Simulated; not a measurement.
# Lu2Rh4, PBE: a self-consistent calculation at fixed positions

Program: an electronic-structure code (development build), plane waves with its own PAW datasets. The cell is a slab in vacuum. It was generated, and needn't be a real material.

## Input

Lengths are in Å, energies in eV and positions fractional. Keys for the starting density, mixing and convergence are left out.

```yaml
crystal:
  lattice:
    - [5.354302, 0.0, 0.0]
    - [2.737152, 4.566238, 0.0]
    - [0.0, 0.0, 14.608563]
  atoms:
    - { symbol: Lu, position: [0.092762, 0.003075, 0.070416] }
    - { symbol: Lu, position: [0.345454, 0.399508, 0.139424] }
    - { symbol: Rh, position: [0.839402, 0.991666, 0.239286] }
    - { symbol: Rh, position: [0.83268, 0.456299, 0.234653] }
    - { symbol: Rh, position: [0.380927, 0.899382, 0.238495] }
    - { symbol: Rh, position: [0.692354, 0.77553, 0.127253] }
kpoints:
  mp_grid: { grid: [4, 4, 1], shift: [0.0, 0.5, 0.0] }
magnetization:
  spin_polarized: false
scf:
  occupations: { method: fermi_dirac }
  lower_state_search: "off"
hamiltonian:
  pseudopotentials: { kind: paw }
  xc: pbe
basis:
  ecutwfc: 420
```

## Result

- Free energy: -55071.3211 eV per cell, -9178.5535 eV per atom (its zero depends on the PAW datasets)
- Energy extrapolated to zero smearing: -55071.1831 eV per cell
- Valence electrons: 118
- k-points at the start of the run: 8
- Spin: not polarised

Electrons near each atom are the smooth valence density's integral over a sphere (radii in Å: Lu 1.40, Rh 1.40). The spheres may overlap, only waves up to 11 Å⁻¹ are summed, and the values aren't ionic charges.

| Atom | Electrons |
|---|---|
| Lu 1 | 22.91 |
| Lu 2 | 22.95 |
| Rh 3 | 16.40 |
| Rh 4 | 16.70 |
| Rh 5 | 16.65 |
| Rh 6 | 17.05 |

Long-wave Fourier components of the smooth valence density, as the integral over the cell of the density times exp(-iG·r), in electrons:

| h k l | d, Å | Re | Im |
|---|---|---|---|
| 0 0 1 | 14.609 | 53.2 | -91.0 |
| 0 0 2 | 7.304 | -36.3 | -63.6 |
| 0 0 3 | 4.870 | -33.9 | 0.50 |
| 1 1 0 | 4.645 | 3.48 | -8.58 |
| 1 0 0 | 4.592 | 4.65 | -1.30 |
| 0 1 0 | 4.566 | 17.6 | 6.17 |
| 1 1 1 | 4.427 | -0.41 | 1.33 |
| 1 1 -1 | 4.427 | 11.1 | -2.70 |
| 1 0 1 | 4.381 | 10.2 | -9.76 |
| 1 0 -1 | 4.381 | -0.15 | -11.7 |
| 0 1 1 | 4.358 | 14.9 | -7.44 |
| 0 1 -1 | 4.358 | 4.65 | 10.6 |
| 1 1 2 | 3.920 | 15.0 | 3.76 |
| 1 1 -2 | 3.920 | 4.47 | 2.42 |

This state isn't known to be the ground state.
